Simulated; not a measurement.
# NbNi3, PBE: a self-consistent calculation at fixed positions

Program: an electronic-structure code (development build), plane waves with its own PAW datasets. The cell is a known structure type with other elements put in, then strained and with its atoms displaced. It was generated, and needn't be a real material.

## Input

Lengths are in Å, energies in eV and positions fractional. Keys for the starting density, mixing and convergence are left out.

```yaml
crystal:
  lattice:
    - [0.029392, 3.71586, 0.031794]
    - [3.693411, 0.029392, -0.069509]
    - [1.938672, 1.837281, -4.097764]
  atoms:
    - { symbol: Nb, position: [0.500918, 0.531509, 0.997061] }
    - { symbol: Ni, position: [0.006655, 0.011568, 0.996764] }
    - { symbol: Ni, position: [0.752147, 0.262854, 0.493135] }
    - { symbol: Ni, position: [0.236561, 0.753567, 0.519658] }
kpoints:
  mp_grid: { grid: [5, 5, 5], shift: [0.0, 0.0, 0.5] }
magnetization:
  spin_polarized: false
scf:
  occupations: { method: fermi_dirac }
  lower_state_search: "off"
hamiltonian:
  pseudopotentials: { kind: paw }
  xc: pbe
basis:
  ecutwfc: 420
```

## Result

- Free energy: -22072.1824 eV per cell, -5518.0456 eV per atom (its zero depends on the PAW datasets)
- Energy extrapolated to zero smearing: -22072.1511 eV per cell
- Valence electrons: 67
- k-points at the start of the run: 63
- Spin: not polarised

Electrons near each atom are the smooth valence density's integral over a sphere (radii in Å: Nb 1.40, Ni 1.38). The spheres may overlap, only waves up to 11 Å⁻¹ are summed, and the values aren't ionic charges.

| Atom | Electrons |
|---|---|
| Nb 1 | 11.25 |
| Ni 2 | 17.70 |
| Ni 3 | 17.65 |
| Ni 4 | 17.66 |

Long-wave Fourier components of the smooth valence density, as the integral over the cell of the density times exp(-iG·r), in electrons:

| h k l | d, Å | Re | Im |
|---|---|---|---|
| 0 0 1 | 4.076 | -6.36 | 1.71 |
| 0 1 1 | 3.412 | 5.28 | 0.77 |
| 1 0 0 | 3.403 | 8.15 | -0.51 |
| 1 0 1 | 3.358 | 7.76 | -0.42 |
| 0 1 0 | 3.316 | 6.06 | 0.49 |
| 1 1 1 | 2.640 | -7.09 | -0.82 |
| 1 -1 0 | 2.597 | -6.98 | -0.73 |
| 1 1 2 | 2.231 | 38.3 | -3.76 |
| 1 -1 -1 | 2.230 | 38.2 | 3.76 |
| 0 1 2 | 2.229 | 10.0 | -0.05 |
| 1 0 -1 | 2.212 | 3.88 | -0.82 |
| 1 1 0 | 2.201 | 37.9 | -2.52 |
| 1 0 2 | 2.175 | 4.25 | -0.04 |
| 1 -1 1 | 2.153 | 37.2 | 2.47 |

This state isn't known to be the ground state. Spin polarisation was switched off, and a magnetic state may lie much lower.
